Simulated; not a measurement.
# CeP2O6H2, PBE: a self-consistent calculation at fixed positions

Program: an electronic-structure code (development build), plane waves with its own PAW datasets. The cell is strained, with displaced atoms. It was generated, and needn't be a real material.

## Input

Lengths are in Å, energies in eV and positions fractional. Keys for the starting density, mixing and convergence are left out.

```yaml
crystal:
  lattice:
    - [2.804249, 4.767862, -0.111409]
    - [-2.976095, 4.867077, -0.198216]
    - [0.085646, -0.176373, 5.586119]
  atoms:
    - { symbol: Ce, position: [0.979917, 0.011451, 0.498132] }
    - { symbol: P, position: [0.671475, 0.658695, 0.184399] }
    - { symbol: P, position: [0.332501, 0.36074, 0.813501] }
    - { symbol: O, position: [0.82604, 0.817776, 0.272529] }
    - { symbol: O, position: [0.362342, 0.813556, 0.279241] }
    - { symbol: O, position: [0.82002, 0.372286, 0.281297] }
    - { symbol: O, position: [0.640264, 0.163634, 0.694217] }
    - { symbol: O, position: [0.18255, 0.178669, 0.715763] }
    - { symbol: O, position: [0.180658, 0.638571, 0.724499] }
    - { symbol: H, position: [0.697298, 0.656864, 0.949847] }
    - { symbol: H, position: [0.315745, 0.356041, 0.039317] }
kpoints:
  mp_grid: { grid: [4, 4, 3], shift: [0.5, 0.5, 0.0] }
magnetization:
  spin_polarized: false
scf:
  occupations: { method: fermi_dirac }
  lower_state_search: "off"
hamiltonian:
  pseudopotentials: { kind: paw }
  xc: pbe
basis:
  ecutwfc: 420
```

## Result

- Free energy: -11529.5773 eV per cell, -1048.1434 eV per atom (its zero depends on the PAW datasets)
- Energy extrapolated to zero smearing: -11529.5773 eV per cell
- Valence electrons: 60
- k-points at the start of the run: 24
- Spin: not polarised

Electrons near each atom are the smooth valence density's integral over a sphere (radii in Å: Ce 1.40, P 1.39, O 0.95, H 0.66). The spheres may overlap, only waves up to 11 Å⁻¹ are summed, and the values aren't ionic charges.

| Atom | Electrons |
|---|---|
| Ce 1 | 9.80 |
| P 2 | 8.11 |
| P 3 | 7.70 |
| O 4 | 5.94 |
| O 5 | 5.81 |
| O 6 | 5.85 |
| O 7 | 5.84 |
| O 8 | 5.81 |
| O 9 | 5.88 |
| H 10 | 0.83 |
| H 11 | 0.87 |

Long-wave Fourier components of the smooth valence density, as its integral over the cell times exp(-iG·r), in electrons:

| h k l | d, Å | Re | Im |
|---|---|---|---|
| 0 0 1 | 5.576 | -11.2 | -0.35 |
| 0 1 0 | 5.026 | 5.63 | 0.37 |
| 1 0 0 | 4.880 | 6.67 | 0.93 |
| 1 1 0 | 4.808 | 6.01 | 0.79 |
| 0 1 -1 | 3.846 | -22.6 | 1.13 |
| 1 1 -1 | 3.760 | 5.54 | -0.31 |
| 1 0 -1 | 3.686 | -20.8 | -1.01 |
| 1 0 1 | 3.658 | 6.45 | -1.32 |
| 0 1 1 | 3.630 | 4.40 | 2.14 |
| 1 1 1 | 3.533 | -20.9 | -0.84 |
| 1 -1 0 | 2.888 | 0.01 | 1.13 |
| 1 2 0 | 2.844 | -0.06 | 1.17 |
| 0 0 2 | 2.788 | -19.8 | -1.37 |
| 2 1 0 | 2.764 | -0.30 | -0.06 |

This state isn't known to be the ground state.
